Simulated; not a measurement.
# Cu2Br4Rb2, a composed functional: a self-consistent calculation at fixed positions

Program: an electronic-structure code (development build), plane waves with its own PAW datasets. The cell is a known structure type with other elements put in, at an estimated volume. It was generated, and needn't be a real material.

## Input

Lengths are in Å, energies in eV and positions fractional. Keys for the starting density, mixing and convergence are left out.

```yaml
crystal:
  lattice:
    - [0.0, 4.352721, 0.0]
    - [7.54046, -2.17636, 0.0]
    - [0.0, 0.0, -7.634217]
  atoms:
    - { symbol: Cu, position: [0.1029, 0.2058, 0.25] }
    - { symbol: Cu, position: [0.8971, 0.7942, 0.75] }
    - { symbol: Br, position: [0.0, 0.0, 0.0] }
    - { symbol: Br, position: [0.0, 0.0, 0.5] }
    - { symbol: Br, position: [0.3038, 0.6076, 0.75] }
    - { symbol: Br, position: [0.6962, 0.3924, 0.25] }
    - { symbol: Rb, position: [0.6271, 0.2542, 0.75] }
    - { symbol: Rb, position: [0.3729, 0.7458, 0.25] }
kpoints:
  mp_grid: { grid: [4, 3, 3], shift: [0.0, 0.0, 0.0] }
magnetization:
  spin_polarized: false
scf:
  occupations: { method: fermi_dirac }
  lower_state_search: "off"
hamiltonian:
  pseudopotentials: { kind: paw }
  xc: { exchange: { b88: 0.15, slater: 0.85 }, correlation: lda }
basis:
  ecutwfc: 420
```

## Result

- Free energy: -30398.9122 eV per cell, -3799.8640 eV per atom (its zero depends on the PAW datasets)
- Energy extrapolated to zero smearing: -30398.9118 eV per cell
- Valence electrons: 84
- k-points at the start of the run: 14
- Spin: not polarised

Electrons near each atom are the smooth valence density's integral over a sphere (radii in Å: Cu 1.40, Br 1.40, Rb 1.40). The spheres may overlap, only waves up to 11 Å⁻¹ are summed, and the values aren't ionic charges.

| Atom | Electrons |
|---|---|
| Cu 1 | 18.37 |
| Cu 2 | 18.37 |
| Br 3 | 6.15 |
| Br 4 | 6.15 |
| Br 5 | 6.09 |
| Br 6 | 6.09 |
| Rb 7 | 7.44 |
| Rb 8 | 7.44 |

Long-wave Fourier components of the smooth valence density, as its integral over the cell times exp(-iG·r), in electrons:

| h k l | d, Å | Re | Im |
|---|---|---|---|
| 0 1 0 | 7.540 | 12.2 | 0.00 |
| 0 1 1 | 5.365 | -26.5 | 0.00 |
| 0 1 -1 | 5.365 | 26.5 | 0.00 |
| 1 0 0 | 4.182 | 24.0 | 0.00 |
| 1 -1 0 | 4.182 | 24.0 | 0.00 |
| 0 0 2 | 3.817 | -42.5 | 0.00 |
| 0 2 0 | 3.770 | -27.7 | 0.00 |
| 1 0 1 | 3.668 | -19.0 | 0.00 |
| 1 0 -1 | 3.668 | 19.0 | 0.00 |
| 1 -1 1 | 3.668 | 19.0 | 0.00 |
| 1 -1 -1 | 3.668 | -19.0 | 0.00 |
| 0 1 2 | 3.406 | 4.40 | 0.00 |
| 0 1 -2 | 3.406 | 4.40 | 0.00 |
| 0 2 1 | 3.381 | -9.80 | 0.00 |

This state isn't known to be the ground state.
